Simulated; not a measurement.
# Ru4Br, PBE: a self-consistent calculation at fixed positions

Program: an electronic-structure code (development build), plane waves with its own PAW datasets. The cell is a known structure type with other elements put in, then strained and with its atoms displaced. It was generated, and needn't be a real material.

## Input

Lengths are in Å, energies in eV and positions fractional. Keys for the starting density, mixing and convergence are left out.

```yaml
crystal:
  lattice:
    - [-0.051344, 0.050225, 4.107865]
    - [3.184449, -3.313867, 1.972031]
    - [3.285255, 3.363329, -2.054835]
  atoms:
    - { symbol: Ru, position: [0.37139, 0.791344, 0.642583] }
    - { symbol: Ru, position: [0.254688, 0.400529, 0.763171] }
    - { symbol: Ru, position: [0.638407, 0.216407, 0.407982] }
    - { symbol: Ru, position: [0.796656, 0.633224, 0.23135] }
    - { symbol: Br, position: [0.979544, 0.01492, 0.977399] }
kpoints:
  mp_grid: { grid: [5, 4, 4], shift: [0.5, 0.5, 0.5] }
magnetization:
  spin_polarized: false
scf:
  occupations: { method: fermi_dirac, width: 0.0793 }
  lower_state_search: "off"
hamiltonian:
  pseudopotentials: { kind: paw }
  xc: pbe
basis:
  ecutwfc: 420
```

## Result

- Free energy: -26292.3483 eV per cell, -5258.4697 eV per atom (its zero depends on the PAW datasets)
- Energy extrapolated to zero smearing: -26292.2548 eV per cell
- Valence electrons: 71
- k-points at the start of the run: 40
- Spin: not polarised

Electrons near each atom are the smooth valence density's integral over a sphere (radii in Å: Ru 1.40, Br 1.40). The spheres may overlap, only waves up to 11 Å⁻¹ are summed, and the values aren't ionic charges.

| Atom | Electrons |
|---|---|
| Ru 1 | 15.01 |
| Ru 2 | 14.99 |
| Ru 3 | 14.85 |
| Ru 4 | 14.84 |
| Br 5 | 6.08 |

Long-wave Fourier components of the smooth valence density, as its integral over the cell times exp(-iG·r), in electrons:

| h k l | d, Å | Re | Im |
|---|---|---|---|
| 0 0 1 | 4.698 | -11.6 | 3.69 |
| 0 1 0 | 4.626 | -8.31 | 1.44 |
| 1 0 0 | 3.543 | -8.28 | 0.44 |
| 1 0 -1 | 3.507 | -17.5 | 3.71 |
| 1 1 -1 | 3.467 | -5.61 | -6.07 |
| 1 1 0 | 3.427 | -0.10 | 3.74 |
| 0 1 -1 | 3.363 | -2.17 | 2.54 |
| 0 1 1 | 3.234 | -1.42 | 2.17 |
| 1 -1 0 | 2.443 | -3.17 | -0.01 |
| 1 0 1 | 2.435 | 31.7 | -4.64 |
| 1 1 -2 | 2.412 | 26.9 | -0.90 |
| 1 -1 -1 | 2.405 | 29.3 | 1.41 |
| 1 0 -2 | 2.400 | 6.71 | 3.61 |
| 1 1 1 | 2.372 | -6.92 | 2.54 |

This state isn't known to be the ground state.
